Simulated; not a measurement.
# Y2P2, PBE: a self-consistent calculation at fixed positions

Program: an electronic-structure code (development build), plane waves with its own PAW datasets. The cell is strained, with displaced atoms. It was generated, and needn't be a real material.

## Input

Lengths are in Å, energies in eV and positions fractional. Keys for the starting density, mixing and convergence are left out.

```yaml
crystal:
  lattice:
    - [-2.746109, 5.491441, 2.737649]
    - [2.743112, -0.003933, 2.742519]
    - [2.742617, 2.745694, -0.003439]
  atoms:
    - { symbol: "Y", position: [0.264942, 0.742151, 0.49926] }
    - { symbol: "Y", position: [0.766891, 0.240321, 0.522573] }
    - { symbol: P, position: [0.00942, 0.015313, 0.989111] }
    - { symbol: P, position: [0.512147, 0.497012, 0.956563] }
kpoints:
  mp_grid: { grid: [3, 5, 6], shift: [0.5, 0.5, 0.0] }
magnetization:
  spin_polarized: false
scf:
  occupations: { method: fermi_dirac }
  lower_state_search: "off"
hamiltonian:
  pseudopotentials: { kind: paw }
  xc: pbe
basis:
  ecutwfc: 420
```

## Result

- Free energy: -9214.9029 eV per cell, -2303.7257 eV per atom (its zero depends on the PAW datasets)
- Energy extrapolated to zero smearing: -9214.8959 eV per cell
- Valence electrons: 32
- k-points at the start of the run: 46
- Spin: not polarised

Electrons near each atom are the smooth valence density's integral over a sphere (radii in Å: Y 1.40, P 1.39). The spheres may overlap, only waves up to 11 Å⁻¹ are summed, and the values aren't ionic charges.

| Atom | Electrons |
|---|---|
| Y 1 | 9.01 |
| Y 2 | 9.04 |
| P 3 | 4.77 |
| P 4 | 4.77 |

Long-wave Fourier components of the smooth valence density, as its integral over the cell times exp(-iG·r), in electrons:

| h k l | d, Å | Re | Im |
|---|---|---|---|
| 1 0 0 | 6.336 | 0.12 | 0.06 |
| 1 0 1 | 3.313 | -0.88 | -0.29 |
| 0 1 0 | 3.311 | 0.06 | -0.28 |
| 0 1 1 | 3.308 | 0.90 | -0.75 |
| 1 -1 0 | 3.172 | -6.89 | 1.62 |
| 0 0 1 | 3.171 | -7.03 | 1.51 |
| 2 0 0 | 3.168 | -6.81 | 1.67 |
| 1 1 1 | 3.166 | -6.96 | 1.56 |
| 2 0 1 | 2.747 | 12.0 | -2.33 |
| 1 -1 -1 | 2.744 | 12.3 | -1.42 |
| 1 1 0 | 2.743 | 12.4 | -0.75 |
| 2 -1 0 | 2.521 | -0.12 | 0.22 |
| 1 0 -1 | 2.519 | 0.63 | 0.23 |
| 2 1 1 | 2.516 | -0.66 | -0.20 |

This state isn't known to be the ground state.
